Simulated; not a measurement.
# K2SeCl6, r2SCAN with spin-orbit coupling: a self-consistent calculation at fixed positions

Program: an electronic-structure code (development build), plane waves with its own PAW datasets. The cell is a known structure type with other elements put in, then strained and with its atoms displaced. It was generated, and needn't be a real material.

## Input

Lengths are in Å, energies in eV and positions fractional. Keys for the starting density, mixing and convergence are left out.

```yaml
crystal:
  lattice:
    - [-0.041008, 4.971175, 5.029205]
    - [5.077, -0.091748, 5.079945]
    - [5.009092, 4.954007, -0.02384]
  atoms:
    - { symbol: K, position: [0.209074, 0.277454, 0.27689] }
    - { symbol: K, position: [0.760771, 0.7397, 0.776877] }
    - { symbol: Se, position: [0.046744, 0.935589, 0.035111] }
    - { symbol: Cl, position: [0.719103, 0.275342, 0.263107] }
    - { symbol: Cl, position: [0.220251, 0.757095, 0.262565] }
    - { symbol: Cl, position: [0.251917, 0.76861, 0.76974] }
    - { symbol: Cl, position: [0.783786, 0.215383, 0.74052] }
    - { symbol: Cl, position: [0.267554, 0.225057, 0.755818] }
    - { symbol: Cl, position: [0.74963, 0.768853, 0.230235] }
kpoints:
  mp_grid: { grid: [3, 3, 3], shift: [0.0, 0.0, 0.0] }
magnetization:
  noncollinear: true
  spin_orbit: true
scf:
  occupations: { method: fermi_dirac }
hamiltonian:
  pseudopotentials: { kind: paw_fr }
  xc: r2scan
total_charge: -1
basis:
  ecutwfc: 500
```

## Result

- Free energy: -15063.4634 eV per cell, -1673.7182 eV per atom (its zero depends on the PAW datasets)
- Energy extrapolated to zero smearing: -15063.4030 eV per cell
- Valence electrons: 77
- k-points at the start of the run: 14
- Spin: spinor wavefunctions, with every site's spin moment under 0.01 μB

Electrons near each atom are the smooth valence density's integral over a sphere (radii in Å: K 1.40, Se 1.40, Cl 1.28). The spheres may overlap, only waves up to 11 Å⁻¹ are summed, and the values aren't ionic charges.

| Atom | Electrons |
|---|---|
| K 1 | 7.79 |
| K 2 | 7.79 |
| Se 3 | 15.31 |
| Cl 4 | 6.20 |
| Cl 5 | 6.42 |
| Cl 6 | 6.29 |
| Cl 7 | 6.22 |
| Cl 8 | 6.21 |
| Cl 9 | 6.24 |

Long-wave Fourier components of the smooth valence density, as its integral over the cell times exp(-iG·r), in electrons:

| h k l | d, Å | Re | Im |
|---|---|---|---|
| 0 1 0 | 5.908 | 14.1 | 5.25 |
| 1 0 0 | 5.829 | 16.2 | -3.50 |
| 0 0 1 | 5.803 | 14.0 | -2.89 |
| 1 1 1 | 5.766 | 14.4 | -1.58 |
| 1 1 0 | 5.066 | 10.6 | 1.59 |
| 0 1 1 | 5.063 | 11.0 | 9.79 |
| 1 0 1 | 5.007 | 9.33 | -5.58 |
| 1 -1 0 | 3.599 | 11.9 | -7.71 |
| 1 2 1 | 3.590 | 14.0 | 4.84 |
| 0 1 -1 | 3.588 | 12.4 | 7.28 |
| 1 0 -1 | 3.572 | 13.8 | 1.23 |
| 2 1 1 | 3.535 | 13.3 | -5.52 |
| 1 1 2 | 3.522 | 13.7 | -5.12 |
| 0 2 1 | 3.077 | 15.2 | 5.77 |

A later search on this cell and these settings reached a state 4.7 meV per atom lower, so the state above isn't the ground state.
